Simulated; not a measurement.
# Sc2Te2, a composed functional: a self-consistent calculation at fixed positions

Program: an electronic-structure code (development build), plane waves with its own PAW datasets. The cell is a known structure type with other elements put in, at an estimated volume, with no exact symmetry. It was generated, and needn't be a real material.

## Input

Lengths are in Å, energies in eV and positions fractional. Keys for the starting density, mixing and convergence are left out.

```yaml
crystal:
  lattice:
    - [3.99420767, -0.01596269, 0.02198921]
    - [-2.0109281, 3.51858945, -0.0056503]
    - [0.03269989, 0.00917672, 5.9894259]
  atoms:
    - { symbol: Sc, position: [0.989941, 0.001381, 0.992707] }
    - { symbol: Sc, position: [0.951257, 0.981537, 0.501313] }
    - { symbol: Te, position: [0.301825, 0.641201, 0.245841] }
    - { symbol: Te, position: [0.64491, 0.330707, 0.746619] }
kpoints:
  mp_grid: { grid: [5, 5, 3], shift: [0.5, 0.5, 0.5] }
magnetization:
  spin_polarized: false
scf:
  occupations: { method: fermi_dirac, width: 0.0684 }
  lower_state_search: "off"
hamiltonian:
  pseudopotentials: { kind: paw }
  xc: { exchange: rpbe, correlation: pbe }
basis:
  ecutwfc: 420
```

## Result

- Free energy: -18260.8534 eV per cell, -4565.2134 eV per atom (its zero depends on the PAW datasets)
- Energy extrapolated to zero smearing: -18260.8286 eV per cell
- Valence electrons: 54
- k-points at the start of the run: 38
- Spin: not polarised

Electrons near each atom are the smooth valence density's integral over a sphere (radii in Å: Sc 1.40, Te 1.40). The spheres may overlap, only waves up to 11 Å⁻¹ are summed, and the values aren't ionic charges.

| Atom | Electrons |
|---|---|
| Sc 1 | 9.94 |
| Sc 2 | 9.94 |
| Te 3 | 14.46 |
| Te 4 | 14.49 |

Long-wave Fourier components of the smooth valence density, as its integral over the cell times exp(-iG·r), in electrons:

| h k l | d, Å | Re | Im |
|---|---|---|---|
| 0 0 1 | 5.989 | 0.06 | 0.51 |
| 0 1 0 | 3.510 | 2.51 | -0.29 |
| 1 -1 0 | 3.483 | 4.45 | 1.11 |
| 1 0 0 | 3.460 | 4.13 | 0.96 |
| 0 1 1 | 3.033 | 15.7 | 1.30 |
| 0 1 -1 | 3.025 | -15.7 | -2.19 |
| 1 -1 1 | 3.022 | 16.7 | 1.31 |
| 1 0 1 | 3.010 | -16.1 | -4.35 |
| 1 -1 -1 | 3.001 | -16.6 | -2.04 |
| 0 0 2 | 2.995 | -6.31 | -0.42 |
| 1 0 -1 | 2.982 | 16.6 | 0.47 |
| 0 1 2 | 2.282 | 17.4 | 1.96 |
| 1 -1 2 | 2.280 | 16.0 | 2.45 |
| 1 0 2 | 2.277 | 15.7 | 3.48 |

This state isn't known to be the ground state.
